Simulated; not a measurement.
# Ge2Nd2Tl2, PBE: a self-consistent calculation at fixed positions

Program: an electronic-structure code (development build), plane waves with its own PAW datasets. The cell is a known structure type with other elements put in, at an estimated volume. It was generated, and needn't be a real material.

## Input

Lengths are in Å, energies in eV and positions fractional. Keys for the starting density, mixing and convergence are left out.

```yaml
crystal:
  lattice:
    - [4.559861, 0.0, 0.0]
    - [0.0, 4.559861, 0.0]
    - [0.0, 0.0, 7.473105]
  atoms:
    - { symbol: Ge, position: [0.0, 0.5, 0.81] }
    - { symbol: Ge, position: [0.5, 0.0, 0.19] }
    - { symbol: Nd, position: [0.0, 0.5, 0.31] }
    - { symbol: Nd, position: [0.5, 0.0, 0.69] }
    - { symbol: Tl, position: [0.0, 0.0, 0.0] }
    - { symbol: Tl, position: [0.5, 0.5, 0.0] }
kpoints:
  mp_grid: { grid: [4, 4, 3], shift: [0.0, 0.0, 0.5] }
magnetization:
  spin_polarized: false
scf:
  occupations: { method: gaussian, width: 0.0718 }
  lower_state_search: "off"
hamiltonian:
  pseudopotentials: { kind: paw }
  xc: pbe
basis:
  ecutwfc: 420
```

## Result

- Free energy: -46135.4172 eV per cell, -7689.2362 eV per atom (its zero depends on the PAW datasets)
- Energy extrapolated to zero smearing: -46135.3487 eV per cell
- Valence electrons: 82
- k-points at the start of the run: 12
- Spin: not polarised

Electrons near each atom are the smooth valence density's integral over a sphere (radii in Å: Ge 1.40, Nd 1.40, Tl 1.40). The spheres may overlap, only waves up to 11 Å⁻¹ are summed, and the values aren't ionic charges.

| Atom | Electrons |
|---|---|
| Ge 1 | 13.03 |
| Ge 2 | 13.03 |
| Nd 3 | 11.50 |
| Nd 4 | 11.50 |
| Tl 5 | 11.64 |
| Tl 6 | 11.64 |

Long-wave Fourier components of the smooth valence density, as its integral over the cell times exp(-iG·r), in electrons:

| h k l | d, Å | Re | Im |
|---|---|---|---|
| 0 0 1 | 7.473 | 23.8 | 0.00 |
| 0 1 1 | 3.893 | 0.00 | -4.59 |
| 0 1 -1 | 3.893 | 0.00 | 4.59 |
| 1 0 1 | 3.893 | 0.00 | 4.59 |
| 1 0 -1 | 3.893 | 0.00 | -4.59 |
| 0 0 2 | 3.737 | -11.1 | 0.00 |
| 1 1 0 | 3.224 | -19.4 | 0.00 |
| 1 -1 0 | 3.224 | -19.4 | 0.00 |
| 1 1 1 | 2.961 | 11.2 | 0.00 |
| 1 1 -1 | 2.961 | 11.2 | 0.00 |
| 1 -1 1 | 2.961 | 11.2 | 0.00 |
| 1 -1 -1 | 2.961 | 11.2 | 0.00 |
| 0 1 2 | 2.890 | 0.00 | -21.4 |
| 0 1 -2 | 2.890 | 0.00 | 21.4 |

This state isn't known to be the ground state.
